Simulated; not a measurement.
# Hg8I4O4, r2SCAN: a self-consistent calculation at fixed positions

Program: an electronic-structure code (development build), plane waves with its own PAW datasets. The cell is strained, with displaced atoms. It was generated, and needn't be a real material.

## Input

Lengths are in Å, energies in eV and positions fractional. Keys for the starting density, mixing and convergence are left out.

```yaml
crystal:
  lattice:
    - [-0.008435, 6.823994, -0.004256]
    - [8.764327, -3.422632, 0.258954]
    - [1.150695, 0.002372, -6.445894]
  atoms:
    - { symbol: Hg, position: [0.743418, 0.855354, 0.810186] }
    - { symbol: Hg, position: [0.953209, 0.186221, 0.732487] }
    - { symbol: Hg, position: [0.24288, 0.177548, 0.212083] }
    - { symbol: Hg, position: [0.046527, 0.848886, 0.272714] }
    - { symbol: Hg, position: [0.384145, 0.499386, 0.770291] }
    - { symbol: Hg, position: [0.877015, 0.51273, 0.72814] }
    - { symbol: Hg, position: [0.68087, 0.525951, 0.26147] }
    - { symbol: Hg, position: [0.141152, 0.52807, 0.259034] }
    - { symbol: I, position: [0.43964, 0.237093, 0.682869] }
    - { symbol: I, position: [0.216121, 0.75975, 0.842535] }
    - { symbol: I, position: [0.546901, 0.757116, 0.334607] }
    - { symbol: I, position: [0.790468, 0.201273, 0.190635] }
    - { symbol: O, position: [0.660616, 0.602589, 0.832607] }
    - { symbol: O, position: [0.042254, 0.364685, 0.632564] }
    - { symbol: O, position: [0.361435, 0.402394, 0.153102] }
    - { symbol: O, position: [0.965744, 0.622789, 0.324337] }
kpoints:
  mp_grid: { grid: [3, 2, 3], shift: [0.5, 0.5, 0.0] }
magnetization:
  spin_polarized: false
scf:
  occupations: { method: fermi_dirac }
  lower_state_search: "off"
hamiltonian:
  pseudopotentials: { kind: paw }
  xc: r2scan
basis:
  ecutwfc: 500
```

## Result

- Free energy: -142995.8558 eV per cell, -8937.2410 eV per atom (its zero depends on the PAW datasets)
- Energy extrapolated to zero smearing: -142995.8554 eV per cell
- Valence electrons: 252
- k-points at the start of the run: 9
- Spin: not polarised

Electrons near each atom are the smooth valence density's integral over a sphere (radii in Å: Hg 1.40, I 1.40, O 0.95). The spheres may overlap, only waves up to 11 Å⁻¹ are summed, and the values aren't ionic charges.

| Atom | Electrons |
|---|---|
| Hg 1 | 18.53 |
| Hg 2 | 19.59 |
| Hg 3 | 18.67 |
| Hg 4 | 18.69 |
| Hg 5 | 18.87 |
| Hg 6 | 18.58 |
| Hg 7 | 18.83 |
| Hg 8 | 18.92 |
| I 9 | 15.13 |
| I 10 | 15.12 |
| I 11 | 15.16 |
| I 12 | 15.09 |
| O 13 | 5.76 |
| O 14 | 6.07 |
| O 15 | 5.64 |
| O 16 | 5.98 |

Long-wave Fourier components of the smooth valence density, as the integral over the cell of the density times exp(-iG·r), in electrons:

| h k l | d, Å | Re | Im |
|---|---|---|---|
| 0 1 0 | 8.669 | -45.8 | 4.15 |
| 0 0 1 | 6.477 | 3.53 | -2.20 |
| 1 -1 0 | 6.356 | 21.9 | 4.47 |
| 1 0 0 | 6.344 | 20.3 | 1.87 |
| 0 1 1 | 5.598 | 14.6 | -0.18 |
| 0 1 -1 | 4.858 | -1.39 | 5.72 |
| 1 0 1 | 4.662 | -14.7 | -9.71 |
| 1 -1 -1 | 4.661 | 24.5 | 4.21 |
| 1 -1 1 | 4.421 | -16.3 | 3.69 |
| 1 -2 0 | 4.416 | 3.21 | 12.1 |
| 1 0 -1 | 4.413 | 10.6 | 3.75 |
| 1 1 0 | 4.404 | -0.71 | 0.18 |
| 0 2 0 | 4.334 | -15.0 | -13.3 |
| 0 2 1 | 3.875 | -13.7 | -0.45 |

This state isn't known to be the ground state.
